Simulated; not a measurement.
# P2Sb2Sr2, a composed functional: a self-consistent calculation at fixed positions

Program: an electronic-structure code (development build), plane waves with its own PAW datasets. The cell is a known structure type with other elements put in, at an estimated volume, with no exact symmetry. It was generated, and needn't be a real material.

## Input

Lengths are in Å, energies in eV and positions fractional. Keys for the starting density, mixing and convergence are left out.

```yaml
crystal:
  lattice:
    - [2.38735535, 4.11870072, 0.07696907]
    - [-2.36118127, 4.10358925, -0.04864702]
    - [0.22506507, 0.0292974, 8.42827043]
  atoms:
    - { symbol: P, position: [0.984493, 0.023621, 0.022132] }
    - { symbol: P, position: [0.010435, 0.988834, 0.499348] }
    - { symbol: Sb, position: [0.330268, 0.340317, 0.755772] }
    - { symbol: Sb, position: [0.677083, 0.69177, 0.252699] }
    - { symbol: Sr, position: [0.316109, 0.332554, 0.239122] }
    - { symbol: Sr, position: [0.664814, 0.680554, 0.752482] }
kpoints:
  mp_grid: { grid: [5, 5, 2], shift: [0.0, 0.0, 0.0] }
magnetization:
  spin_polarized: false
scf:
  occupations: { method: cold, width: 0.2562 }
  lower_state_search: "off"
hamiltonian:
  pseudopotentials: { kind: paw }
  xc: { exchange: rpbe, correlation: pbe }
basis:
  ecutwfc: 420
```

## Result

- Free energy: -21602.5947 eV per cell, -3600.4324 eV per atom (its zero depends on the PAW datasets)
- Energy extrapolated to zero smearing: -21602.5906 eV per cell
- Valence electrons: 60
- k-points at the start of the run: 26
- Spin: not polarised

Electrons near each atom are the smooth valence density's integral over a sphere (radii in Å: P 1.39, Sb 1.40, Sr 1.40). The spheres may overlap, only waves up to 11 Å⁻¹ are summed, and the values aren't ionic charges.

| Atom | Electrons |
|---|---|
| P 1 | 4.05 |
| P 2 | 4.00 |
| Sb 3 | 13.22 |
| Sb 4 | 13.20 |
| Sr 5 | 8.32 |
| Sr 6 | 8.29 |

Long-wave Fourier components of the smooth valence density, as its integral over the cell times exp(-iG·r), in electrons:

| h k l | d, Å | Re | Im |
|---|---|---|---|
| 0 0 1 | 8.419 | 0.96 | -0.60 |
| 0 0 2 | 4.210 | -29.3 | -0.29 |
| 1 0 0 | 4.120 | -10.0 | -0.05 |
| 1 1 0 | 4.111 | -14.1 | 1.33 |
| 0 1 0 | 4.098 | -9.73 | 0.96 |
| 1 0 1 | 3.775 | 7.89 | -1.80 |
| 0 1 -1 | 3.748 | -8.59 | 0.52 |
| 1 1 1 | 3.704 | -7.75 | 2.48 |
| 1 1 -1 | 3.684 | 7.02 | -1.34 |
| 1 0 -1 | 3.630 | -8.51 | 1.02 |
| 0 1 1 | 3.624 | 7.75 | -3.06 |
| 1 0 2 | 3.020 | 15.5 | -0.63 |
| 0 1 -2 | 3.001 | 16.0 | -0.47 |
| 1 1 2 | 2.951 | 18.9 | -1.83 |

This state isn't known to be the ground state.
